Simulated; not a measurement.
# K2Cu4Se8Ta2, r2SCAN: a self-consistent calculation at fixed positions

Program: an electronic-structure code (development build), plane waves with its own PAW datasets. The cell matches entry 1540317 of the Crystallography Open Database, at 1.011 times its volume per atom.

## Input

Lengths are in Å, energies in eV and positions fractional. Keys for the starting density, mixing and convergence are left out.

```yaml
crystal:
  lattice:
    - [-7.689529, 0.0, 0.0]
    - [0.0, 0.0, 5.680336]
    - [0.0, 9.448326, 2.840168]
  atoms:
    - { symbol: K, position: [0.75, 0.4399, 0.635] }
    - { symbol: K, position: [0.25, 0.0749, 0.365] }
    - { symbol: Cu, position: [0.0, 0.5208, 0.0] }
    - { symbol: Cu, position: [0.5, 0.5208, 0.0] }
    - { symbol: Se, position: [0.75, 0.0394, 0.4266] }
    - { symbol: Se, position: [0.25, 0.466, 0.5734] }
    - { symbol: Ta, position: [0.75, 0.3901, 0.221] }
    - { symbol: Ta, position: [0.25, 0.6111, 0.779] }
    - { symbol: Se, position: [0.9928, 0.8562, 0.781] }
    - { symbol: Se, position: [0.0072, 0.6372, 0.219] }
    - { symbol: Se, position: [0.5072, 0.8562, 0.781] }
    - { symbol: Se, position: [0.4928, 0.6372, 0.219] }
    - { symbol: Cu, position: [0.75, 0.893, 0.2162] }
    - { symbol: Cu, position: [0.25, 0.1092, 0.7838] }
    - { symbol: Se, position: [0.75, 0.2499, 0.0074] }
    - { symbol: Se, position: [0.25, 0.2573, 0.9926] }
kpoints:
  mp_grid: { grid: [3, 4, 2], shift: [0.5, 0.0, 0.5] }
magnetization:
  spin_polarized: false
scf:
  occupations: { method: fermi_dirac, width: 0.0354 }
  lower_state_search: "off"
hamiltonian:
  pseudopotentials: { kind: paw }
  xc: r2scan
basis:
  ecutwfc: 500
```

## Result

- Free energy: -93337.3449 eV per cell, -5833.5841 eV per atom (its zero depends on the PAW datasets)
- Energy extrapolated to zero smearing: -93337.3449 eV per cell
- Valence electrons: 248
- k-points at the start of the run: 8
- Spin: not polarised

Electrons near each atom are the smooth valence density's integral over a sphere (radii in Å: K 1.40, Cu 1.40, Se 1.40, Ta 1.40). The spheres may overlap, only waves up to 11 Å⁻¹ are summed, and the values aren't ionic charges.

| Atom | Electrons |
|---|---|
| K 1 | 7.81 |
| K 2 | 7.81 |
| Cu 3 | 18.67 |
| Cu 4 | 18.67 |
| Se 5 | 15.16 |
| Se 6 | 15.16 |
| Ta 7 | 11.34 |
| Ta 8 | 11.34 |
| Se 9 | 15.17 |
| Se 10 | 15.17 |
| Se 11 | 15.17 |
| Se 12 | 15.17 |
| Cu 13 | 18.66 |
| Cu 14 | 18.66 |
| Se 15 | 15.19 |
| Se 16 | 15.19 |

Long-wave Fourier components of the smooth valence density, as the integral over the cell of the density times exp(-iG·r), in electrons:

| h k l | d, Å | Re | Im |
|---|---|---|---|
| 0 0 1 | 9.448 | 53.0 | 0.00 |
| 1 0 1 | 5.964 | 55.8 | 0.00 |
| 1 0 -1 | 5.964 | -55.8 | 0.00 |
| 0 1 0 | 5.440 | -25.0 | 7.50 |
| 0 1 1 | 5.440 | -25.0 | 7.50 |
| 0 0 2 | 4.724 | -23.1 | 0.00 |
| 1 1 0 | 4.441 | -9.30 | 16.2 |
| 1 1 1 | 4.441 | 9.30 | -16.2 |
| 1 -1 0 | 4.441 | 9.30 | 16.2 |
| 1 -1 -1 | 4.441 | -9.30 | -16.2 |
| 0 1 2 | 4.218 | -37.8 | -17.3 |
| 0 1 -1 | 4.218 | -37.8 | -17.3 |
| 1 0 2 | 4.025 | 12.9 | 0.00 |
| 1 0 -2 | 4.025 | -12.9 | 0.00 |

This state isn't known to be the ground state.
